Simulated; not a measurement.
# Ge4Ca4Be4AsI, a composed functional: a self-consistent calculation at fixed positions

Program: an electronic-structure code (development build), plane waves with its own PAW datasets. The cell is a stack of two films. It was generated, and needn't be a real material.

## Input

Lengths are in Å, energies in eV and positions fractional. Keys for the starting density, mixing and convergence are left out.

```yaml
crystal:
  lattice:
    - [8.990299, -0.014509, -0.026777]
    - [-0.006873, 4.26232, 0.005955]
    - [-0.026027, 0.012222, 8.737442]
  atoms:
    - { symbol: Ge, position: [0.666812, 0.870212, 0.390954] }
    - { symbol: Ge, position: [0.920724, 0.400387, 0.11502] }
    - { symbol: Ca, position: [0.055989, 0.905468, 0.379231] }
    - { symbol: Ca, position: [0.55836, 0.402925, 0.131974] }
    - { symbol: Be, position: [0.424805, 0.933816, 0.374735] }
    - { symbol: Be, position: [0.196368, 0.404662, 0.127576] }
    - { symbol: Ge, position: [0.306166, 0.400505, 0.390598] }
    - { symbol: Ge, position: [0.317014, 0.891055, 0.111962] }
    - { symbol: Be, position: [0.80757, 0.40917, 0.375506] }
    - { symbol: Be, position: [0.790231, 0.94374, 0.117959] }
    - { symbol: As, position: [0.861927, 0.585123, 0.652006] }
    - { symbol: I, position: [0.372192, 0.129615, 0.666471] }
    - { symbol: Ca, position: [0.129835, 0.550425, 0.842671] }
    - { symbol: Ca, position: [0.733682, 0.144197, 0.810564] }
kpoints:
  mp_grid: { grid: [2, 4, 2], shift: [0.5, 0.0, 0.5] }
magnetization:
  spin_polarized: false
scf:
  occupations: { method: cold, width: 0.016 }
  lower_state_search: "off"
hamiltonian:
  pseudopotentials: { kind: paw }
  xc: { exchange: r2scan, correlation: pbe }
basis:
  ecutwfc: 500
```

## Result

- Free energy: -37263.3189 eV per cell, -2661.6656 eV per atom (its zero depends on the PAW datasets)
- Energy extrapolated to zero smearing: -37263.3190 eV per cell
- Valence electrons: 136
- k-points at the start of the run: 8
- Spin: not polarised

Electrons near each atom are the smooth valence density's integral over a sphere (radii in Å: Ge 1.40, Ca 1.40, Be 1.31, As 1.40, I 1.40). The spheres may overlap, only waves up to 11 Å⁻¹ are summed, and the values aren't ionic charges.

| Atom | Electrons |
|---|---|
| Ge 1 | 12.92 |
| Ge 2 | 12.99 |
| Ca 3 | 8.33 |
| Ca 4 | 8.43 |
| Be 5 | 1.95 |
| Be 6 | 1.82 |
| Ge 7 | 13.02 |
| Ge 8 | 12.94 |
| Be 9 | 1.63 |
| Be 10 | 1.66 |
| As 11 | 14.12 |
| I 12 | 15.14 |
| Ca 13 | 8.35 |
| Ca 14 | 8.46 |

Long-wave Fourier components of the smooth valence density, as its integral over the cell times exp(-iG·r), in electrons:

| h k l | d, Å | Re | Im |
|---|---|---|---|
| 1 0 0 | 8.990 | -1.36 | -3.80 |
| 0 0 1 | 8.737 | -8.69 | -10.9 |
| 1 0 -1 | 6.284 | 11.2 | -6.27 |
| 1 0 1 | 6.247 | 0.55 | 4.55 |
| 2 0 0 | 4.495 | -17.3 | 24.8 |
| 0 0 2 | 4.369 | -10.8 | -11.8 |
| 0 1 0 | 4.262 | -5.74 | -4.70 |
| 2 0 -1 | 4.007 | 16.0 | 2.17 |
| 2 0 1 | 3.987 | -2.23 | -7.69 |
| 1 0 -2 | 3.938 | -1.23 | -4.01 |
| 1 0 2 | 3.920 | 1.16 | -1.94 |
| 1 -1 0 | 3.856 | -14.8 | -13.4 |
| 1 1 0 | 3.847 | -25.2 | 2.58 |
| 0 1 1 | 3.835 | -0.34 | -6.92 |

This state isn't known to be the ground state.
